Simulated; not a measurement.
# Bi4O4Cl3, r2SCAN: a self-consistent calculation at fixed positions

Program: an electronic-structure code (development build), plane waves with its own PAW datasets. The cell is a crystal's, with a point defect. It was generated, and needn't be a real material.

## Input

Lengths are in Å, energies in eV and positions fractional. Keys for the starting density, mixing and convergence are left out.

```yaml
crystal:
  lattice:
    - [7.984758, 0.047312, -0.002361]
    - [0.023656, 3.943748, 0.027999]
    - [-0.002236, 0.053047, 7.371723]
  atoms:
    - { symbol: Bi, position: [0.995311, 0.467704, 0.156638] }
    - { symbol: Bi, position: [0.512427, 0.492396, 0.194472] }
    - { symbol: Bi, position: [0.23798, 0.056933, 0.847017] }
    - { symbol: Bi, position: [0.723462, 0.943723, 0.803282] }
    - { symbol: O, position: [0.011576, 0.110406, 0.006995] }
    - { symbol: O, position: [0.48263, 0.075271, 0.973744] }
    - { symbol: O, position: [0.223389, 0.456716, 0.008168] }
    - { symbol: O, position: [0.754463, 0.458474, 0.996757] }
    - { symbol: Cl, position: [0.962717, 0.494704, 0.672936] }
    - { symbol: Cl, position: [0.244106, 0.971917, 0.374501] }
    - { symbol: Cl, position: [0.743235, 0.938484, 0.351386] }
kpoints:
  mp_grid: { grid: [3, 5, 3], shift: [0.0, 0.5, 0.5] }
magnetization:
  spin_polarized: false
scf:
  occupations: { method: fermi_dirac }
  lower_state_search: "off"
hamiltonian:
  pseudopotentials: { kind: paw }
  xc: r2scan
total_charge: -1
basis:
  ecutwfc: 500
```

## Result

- Free energy: -55159.1876 eV per cell, -5014.4716 eV per atom (its zero depends on the PAW datasets)
- Energy extrapolated to zero smearing: -55159.1291 eV per cell
- Valence electrons: 106
- k-points at the start of the run: 23
- Spin: not polarised

Electrons near each atom are the smooth valence density's integral over a sphere (radii in Å: Bi 1.40, O 0.95, Cl 1.28). The spheres may overlap, only waves up to 11 Å⁻¹ are summed, and the values aren't ionic charges.

| Atom | Electrons |
|---|---|
| Bi 1 | 13.26 |
| Bi 2 | 12.56 |
| Bi 3 | 12.93 |
| Bi 4 | 12.63 |
| O 5 | 5.93 |
| O 6 | 5.66 |
| O 7 | 5.81 |
| O 8 | 5.64 |
| Cl 9 | 6.28 |
| Cl 10 | 6.22 |
| Cl 11 | 6.26 |

Long-wave Fourier components of the smooth valence density, as its integral over the cell times exp(-iG·r), in electrons:

| h k l | d, Å | Re | Im |
|---|---|---|---|
| 1 0 0 | 7.984 | 6.15 | 1.81 |
| 0 0 1 | 7.371 | 35.3 | -3.50 |
| 1 0 -1 | 5.418 | 2.15 | -7.08 |
| 1 0 1 | 5.414 | -0.29 | 0.59 |
| 2 0 0 | 3.992 | -4.52 | -5.35 |
| 0 1 0 | 3.943 | 2.01 | -8.21 |
| 0 0 2 | 3.686 | -5.68 | 5.91 |
| 1 1 0 | 3.552 | -13.9 | -6.66 |
| 1 -1 0 | 3.519 | 1.15 | 0.34 |
| 2 0 -1 | 3.511 | 3.36 | 17.5 |
| 2 0 1 | 3.509 | 4.49 | -24.1 |
| 0 1 1 | 3.498 | -5.12 | 10.4 |
| 0 1 -1 | 3.457 | -4.85 | -32.6 |
| 1 0 -2 | 3.347 | -0.77 | 1.15 |

This state isn't known to be the ground state.
